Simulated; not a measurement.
# GeBaGaH, a composed functional: a self-consistent calculation at fixed positions

Program: an electronic-structure code (development build), plane waves with its own PAW datasets. The cell is strained, with displaced atoms. It was generated, and needn't be a real material.

## Input

Lengths are in Å, energies in eV and positions fractional. Keys for the starting density, mixing and convergence are left out.

```yaml
crystal:
  lattice:
    - [2.166997, 3.733305, 0.000348]
    - [-2.169418, 3.734703, -0.001363]
    - [0.002049, -0.000702, 5.180424]
  atoms:
    - { symbol: Ge, position: [0.345827, 0.303655, 0.419974] }
    - { symbol: Ba, position: [0.010358, 0.012717, 0.962902] }
    - { symbol: Ga, position: [0.689346, 0.679198, 0.536224] }
    - { symbol: H, position: [0.692919, 0.63751, 0.885605] }
kpoints:
  mp_grid: { grid: [5, 5, 4], shift: [0.0, 0.5, 0.5] }
magnetization:
  spin_polarized: false
scf:
  occupations: { method: fermi_dirac, width: 0.0305 }
  lower_state_search: "off"
hamiltonian:
  pseudopotentials: { kind: paw }
  xc: { exchange: { rpbe: 0.66, slater: 0.34 }, correlation: pbe }
basis:
  ecutwfc: 420
```

## Result

- Free energy: -13902.6483 eV per cell, -3475.6621 eV per atom (its zero depends on the PAW datasets)
- Energy extrapolated to zero smearing: -13902.6483 eV per cell
- Valence electrons: 38
- k-points at the start of the run: 50
- Spin: not polarised

Electrons near each atom are the smooth valence density's integral over a sphere (radii in Å: Ge 1.40, Ba 1.40, Ga 1.40, H 0.66). The spheres may overlap, only waves up to 11 Å⁻¹ are summed, and the values aren't ionic charges.

| Atom | Electrons |
|---|---|
| Ge 1 | 12.95 |
| Ba 2 | 7.40 |
| Ga 3 | 12.11 |
| H 4 | 0.66 |

Long-wave Fourier components of the smooth valence density, as its integral over the cell times exp(-iG·r), in electrons:

| h k l | d, Å | Re | Im |
|---|---|---|---|
| 0 0 1 | 5.180 | -14.5 | -1.19 |
| 0 1 0 | 3.751 | -3.71 | -0.95 |
| 1 0 0 | 3.749 | -5.44 | 0.83 |
| 1 1 0 | 3.734 | -8.91 | -0.04 |
| 0 1 -1 | 3.039 | 16.3 | -0.99 |
| 1 0 1 | 3.038 | 5.13 | 1.63 |
| 0 1 1 | 3.037 | 3.05 | 1.36 |
| 1 0 -1 | 3.036 | 17.5 | -3.48 |
| 1 1 -1 | 3.030 | 8.26 | -3.27 |
| 1 1 1 | 3.029 | 19.9 | 0.64 |
| 0 0 2 | 2.590 | 14.4 | 5.48 |
| 1 -1 0 | 2.168 | 16.6 | -2.64 |
| 1 2 0 | 2.159 | 16.2 | -0.13 |
| 2 1 0 | 2.158 | 16.4 | -2.74 |

This state isn't known to be the ground state.
